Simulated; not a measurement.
# CoO2H, LC-ωPBE: a self-consistent calculation at fixed positions

Program: an electronic-structure code (development build), plane waves with its own PAW datasets. The cell matches entry 9009884 of the Crystallography Open Database, at 1.015 times its volume per atom.

## Input

Lengths are in Å, energies in eV and positions fractional. Keys for the starting density, mixing and convergence are left out.

```yaml
crystal:
  lattice:
    - [1.4326681, 0.82714849, 4.40537148]
    - [-1.4326681, 0.82714849, 4.40537148]
    - [0.0, -1.65430703, 4.40537148]
  atoms:
    - { symbol: Co, position: [0.0, 0.0, 0.0], spin: 3.0 }
    - { symbol: O, position: [0.4051, 0.4051, 0.4051] }
    - { symbol: O, position: [0.5949, 0.5949, 0.5949] }
    - { symbol: H, position: [0.5, 0.5, 0.5] }
kpoints:
  mp_grid: { grid: [5, 5, 5], shift: [0, 0, 0] }
magnetization:
  spin_polarized: true
scf:
  occupations: { method: fermi_dirac }
hamiltonian:
  pseudopotentials: { kind: paw }
  xc: lc_wpbe
basis:
  ecutwfc: 420
```

## Result

The hybrid ran on the mesh above. Its free energy and density were then corrected to a 7×7×7 mesh, by adding the change that a PBE run showed between the two meshes.

- Free energy: -6278.0462 eV per cell, -1569.5115 eV per atom (its zero depends on the PAW datasets)
- Valence electrons: 30
- k-points at the start of the run: 19
- Spin: collinear, with every site's spin moment under 0.01 μB

Electrons near each atom are the smooth valence density's integral over a sphere (radii in Å: Co 1.39, O 0.95, H 0.66). The spheres may overlap, only waves up to 11 Å⁻¹ are summed, and the values aren't ionic charges.

| Atom | Electrons |
|---|---|
| Co 1 | 17.85 |
| O 2 | 5.82 |
| O 3 | 5.82 |
| H 4 | 0.72 |

Long-wave Fourier components of the smooth valence density, as its integral over the cell times exp(-iG·r), in electrons:

| h k l | d, Å | Re | Im |
|---|---|---|---|
| 1 1 1 | 4.405 | 16.0 | 0.00 |
| 0 0 1 | 2.439 | 4.35 | 0.00 |
| 0 1 0 | 2.439 | 4.35 | 0.00 |
| 1 0 0 | 2.439 | 4.35 | 0.00 |
| 1 1 0 | 2.323 | 13.7 | 0.00 |
| 0 1 1 | 2.323 | 13.7 | 0.00 |
| 1 0 1 | 2.323 | 13.7 | 0.00 |
| 2 2 2 | 2.203 | 4.38 | 0.00 |
| 1 2 1 | 1.984 | 5.41 | 0.00 |
| 2 1 1 | 1.984 | 5.41 | 0.00 |
| 1 1 2 | 1.984 | 5.41 | 0.00 |
| 1 2 2 | 1.809 | 13.5 | 0.00 |
| 2 1 2 | 1.809 | 13.5 | 0.00 |
| 2 2 1 | 1.809 | 13.5 | 0.00 |

This state isn't known to be the ground state. A hybrid can settle in a wrong state on a partly filled d or f shell, so these values are doubtful.
